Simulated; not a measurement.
# K2H8Al2, PBE: a self-consistent calculation at fixed positions

Program: an electronic-structure code (development build), plane waves with its own PAW datasets. The cell is strained, with displaced atoms. It was generated, and needn't be a real material.

## Input

Lengths are in Å, energies in eV and positions fractional. Keys for the starting density, mixing and convergence are left out.

```yaml
crystal:
  lattice:
    - [0.022914, 5.485972, -0.034568]
    - [5.466258, 0.022914, -0.025067]
    - [2.773746, 2.794655, -6.325695]
  atoms:
    - { symbol: K, position: [0.39454, 0.119962, 0.736499] }
    - { symbol: K, position: [0.610603, 0.866595, 0.252156] }
    - { symbol: H, position: [0.878742, 0.776539, 0.94143] }
    - { symbol: H, position: [0.296086, 0.189644, 0.401821] }
    - { symbol: H, position: [0.683835, 0.26381, 0.920684] }
    - { symbol: H, position: [0.769877, 0.385744, 0.415069] }
    - { symbol: H, position: [0.09527, 0.187689, 0.078236] }
    - { symbol: H, position: [0.686062, 0.788201, 0.582483] }
    - { symbol: H, position: [0.312836, 0.727163, 0.077644] }
    - { symbol: H, position: [0.221163, 0.586504, 0.588196] }
    - { symbol: Al, position: [0.867606, 0.626955, 0.749518] }
    - { symbol: Al, position: [0.126819, 0.354918, 0.237776] }
kpoints:
  mp_grid: { grid: [4, 4, 3], shift: [0.0, 0.5, 0.5] }
magnetization:
  spin_polarized: false
scf:
  occupations: { method: fermi_dirac }
  lower_state_search: "off"
hamiltonian:
  pseudopotentials: { kind: paw }
  xc: pbe
basis:
  ecutwfc: 420
```

## Result

- Free energy: -4277.5832 eV per cell, -356.4653 eV per atom (its zero depends on the PAW datasets)
- Energy extrapolated to zero smearing: -4277.5832 eV per cell
- Valence electrons: 32
- k-points at the start of the run: 24
- Spin: not polarised

Electrons near each atom are the smooth valence density's integral over a sphere (radii in Å: K 1.40, H 0.66, Al 1.40). The spheres may overlap, only waves up to 11 Å⁻¹ are summed, and the values aren't ionic charges.

| Atom | Electrons |
|---|---|
| K 1 | 7.85 |
| K 2 | 7.85 |
| H 3 | 0.61 |
| H 4 | 0.64 |
| H 5 | 0.62 |
| H 6 | 0.62 |
| H 7 | 0.63 |
| H 8 | 0.63 |
| H 9 | 0.61 |
| H 10 | 0.62 |
| Al 11 | 1.82 |
| Al 12 | 1.88 |

Long-wave Fourier components of the smooth valence density, as its integral over the cell times exp(-iG·r), in electrons:

| h k l | d, Å | Re | Im |
|---|---|---|---|
| 0 0 1 | 6.295 | -0.40 | -0.20 |
| 1 0 1 | 5.052 | 6.74 | 0.02 |
| 0 1 1 | 5.031 | 6.74 | 0.41 |
| 1 0 0 | 5.006 | -8.33 | 0.31 |
| 0 1 0 | 4.997 | 6.98 | 0.24 |
| 1 1 1 | 3.888 | -1.01 | -0.08 |
| 1 -1 0 | 3.856 | -0.98 | 0.10 |
| 1 0 2 | 3.354 | 5.19 | 0.49 |
| 0 1 2 | 3.344 | -5.46 | -0.50 |
| 1 1 2 | 3.331 | 12.1 | 1.17 |
| 0 1 -1 | 3.314 | -5.16 | 0.30 |
| 1 0 -1 | 3.313 | -3.59 | 0.51 |
| 1 -1 1 | 3.292 | 11.7 | -0.48 |
| 1 1 0 | 3.285 | -12.0 | -0.58 |

This state isn't known to be the ground state.
